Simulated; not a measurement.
# Tb2Al3Ge4, r2SCAN +U: a self-consistent calculation at fixed positions

Program: an electronic-structure code (development build), plane waves with its own PAW datasets. The cell is a crystal's, with a point defect. It was generated, and needn't be a real material.

## Input

Lengths are in Å, energies in eV and positions fractional. Keys for the starting density, mixing and convergence are left out.

```yaml
crystal:
  lattice:
    - [6.22649, 3.60435, 0.004005]
    - [-2.030081, 3.525687, -0.001637]
    - [4.132719, 0.03892, 6.444449]
  atoms:
    - { symbol: Tb, position: [0.005439, 0.044814, 0.983591] }
    - { symbol: Tb, position: [0.529315, 0.464691, 0.987195] }
    - { symbol: Al, position: [0.356412, 0.3298, 0.642442] }
    - { symbol: Al, position: [0.837933, 0.840286, 0.66412] }
    - { symbol: Al, position: [0.183576, 0.160938, 0.341663] }
    - { symbol: Ge, position: [0.026831, 0.592749, 0.281739] }
    - { symbol: Ge, position: [0.548717, 0.081716, 0.255544] }
    - { symbol: Ge, position: [0.450116, 0.874137, 0.747367] }
    - { symbol: Ge, position: [0.988078, 0.399516, 0.740517] }
kpoints:
  mp_grid: { grid: [3, 5, 3], shift: [0.0, 0.5, 0.5] }
magnetization:
  spin_polarized: false
scf:
  occupations: { method: fermi_dirac, width: 0.0629 }
hamiltonian:
  pseudopotentials: { kind: paw }
  xc: r2scan
  hubbard:
    projectors: all-electron-ortho-atomic
    sites: [{ species: Tb, l: f, u_eff: 2.29 }]
basis:
  ecutwfc: 500
```

## Result

- Free energy: -38737.0111 eV per cell, -4304.1123 eV per atom (its zero depends on the PAW datasets)
- Energy extrapolated to zero smearing: -38736.9820 eV per cell
- Valence electrons: 103
- k-points at the start of the run: 23
- Spin: not polarised

Electrons near each atom are the smooth valence density's integral over a sphere (radii in Å: Tb 1.40, Al 1.40, Ge 1.40). The spheres may overlap, only waves up to 11 Å⁻¹ are summed, and the values aren't ionic charges.

| Atom | Electrons |
|---|---|
| Tb 1 | 16.86 |
| Tb 2 | 16.82 |
| Al 3 | 2.34 |
| Al 4 | 2.28 |
| Al 5 | 2.29 |
| Ge 6 | 13.20 |
| Ge 7 | 13.10 |
| Ge 8 | 13.30 |
| Ge 9 | 13.49 |

Eigenvalues of the Hubbard occupation matrices (for one spin):

- Tb 1 4f: 0.02 0.04 0.07 1.00 1.00 1.00 1.00
- Tb 2 4f: 0.03 0.04 0.06 0.99 1.00 1.00 1.00

Long-wave Fourier components of the smooth valence density, as its integral over the cell times exp(-iG·r), in electrons:

| h k l | d, Å | Re | Im |
|---|---|---|---|
| 0 0 1 | 6.442 | 25.6 | 4.82 |
| 1 0 1 | 6.284 | 0.14 | 3.89 |
| 1 0 0 | 6.278 | 1.88 | -0.55 |
| 0 1 -1 | 3.880 | 2.39 | -5.18 |
| 0 1 0 | 3.879 | -0.35 | -5.74 |
| 1 0 2 | 3.689 | 0.75 | 6.70 |
| 1 0 -1 | 3.686 | -5.13 | 2.38 |
| 2 0 1 | 3.597 | 3.67 | -2.48 |
| 1 1 0 | 3.545 | -4.02 | -4.08 |
| 1 -1 1 | 3.538 | 8.99 | 3.13 |
| 0 0 2 | 3.221 | -16.4 | 7.10 |
| 2 0 2 | 3.142 | -7.49 | 3.19 |
| 2 0 0 | 3.139 | 57.7 | -6.04 |
| 1 1 -1 | 3.106 | -2.77 | -8.50 |

This state isn't known to be the ground state.
